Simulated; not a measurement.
# K2MnSe2O6, PBE: a self-consistent calculation at fixed positions

Program: an electronic-structure code (development build), plane waves with its own PAW datasets. The cell is a slab in vacuum. It was generated, and needn't be a real material.

## Input

Lengths are in Å, energies in eV and positions fractional. Keys for the starting density, mixing and convergence are left out.

```yaml
crystal:
  lattice:
    - [5.596965, 0.0, 0.0]
    - [0.009854, 9.050045, 0.0]
    - [0.0, 0.0, 19.3639068]
  atoms:
    - { symbol: K, position: [0.832429, 0.593999, 0.48815246] }
    - { symbol: K, position: [0.822091, 0.920694, 0.561039] }
    - { symbol: Mn, position: [0.318753, 0.249787, 0.52805678] }
    - { symbol: Se, position: [0.808366, 0.183718, 0.44069637] }
    - { symbol: Se, position: [0.309806, 0.933441, 0.44018102] }
    - { symbol: O, position: [0.320235, 0.500182, 0.53194547] }
    - { symbol: O, position: [0.05735, 0.292207, 0.44124196] }
    - { symbol: O, position: [0.590524, 0.296801, 0.4457198] }
    - { symbol: O, position: [0.321848, 0.999734, 0.51734155] }
    - { symbol: O, position: [0.585873, 0.826634, 0.43964935] }
    - { symbol: O, position: [0.121314, 0.810429, 0.43896101] }
kpoints:
  mp_grid: { grid: [3, 2, 1], shift: [0.5, 0.5, 0.0] }
magnetization:
  spin_polarized: true
scf:
  occupations: { method: fermi_dirac }
hamiltonian:
  pseudopotentials: { kind: paw }
  xc: pbe
efield:
  axis: 3
  dipole_correction: true
basis:
  ecutwfc: 420
```

## Result

- Free energy: -21308.9658 eV per cell, -1937.1787 eV per atom (its zero depends on the PAW datasets)
- Energy extrapolated to zero smearing: -21308.8871 eV per cell
- Valence electrons: 101
- k-points at the start of the run: 3
- Spin: collinear
- Total spin moment of the cell: about 3.2 μB

Electrons near each atom are the smooth valence density's integral over a sphere (radii in Å: K 1.40, Mn 1.40, Se 1.40, O 0.95). The spheres may overlap, only waves up to 11 Å⁻¹ are summed, and the values aren't ionic charges. The spin moments are the program's own, from other spheres that don't overlap.

| Atom | Electrons | Spin moment, μB |
|---|---|---|
| K 1 | 7.81 | 0.00 |
| K 2 | 7.81 | -0.01 |
| Mn 3 | 13.74 | 4.03 |
| Se 4 | 16.48 | -0.06 |
| Se 5 | 17.58 | 0.00 |
| O 6 | 5.31 | -0.68 |
| O 7 | 5.66 | -0.09 |
| O 8 | 5.80 | -0.09 |
| O 9 | 5.84 | 0.01 |
| O 10 | 5.58 | -0.09 |
| O 11 | 5.92 | -0.01 |

Long-wave Fourier components of the smooth valence density, as its integral over the cell times exp(-iG·r), in electrons:

| h k l | d, Å | Re | Im |
|---|---|---|---|
| 0 0 1 | 19.364 | -95.1 | -13.3 |
| 0 0 2 | 9.682 | 78.6 | 23.7 |
| 0 1 0 | 9.050 | 21.7 | -13.7 |
| 0 1 1 | 8.199 | -20.8 | 7.87 |
| 0 1 -1 | 8.199 | -18.4 | 18.7 |
| 0 1 2 | 6.612 | 15.8 | -2.17 |
| 0 1 -2 | 6.612 | 11.8 | -21.6 |
| 0 0 3 | 6.455 | -55.2 | -29.2 |
| 1 0 0 | 5.597 | -4.07 | -9.32 |
| 1 0 1 | 5.377 | 5.82 | 8.56 |
| 1 0 -1 | 5.377 | 2.47 | 10.2 |
| 0 1 3 | 5.255 | -7.65 | -2.41 |
| 0 1 -3 | 5.255 | -3.76 | 22.0 |
| 1 0 2 | 4.846 | -7.89 | -7.78 |

This state isn't known to be the ground state.
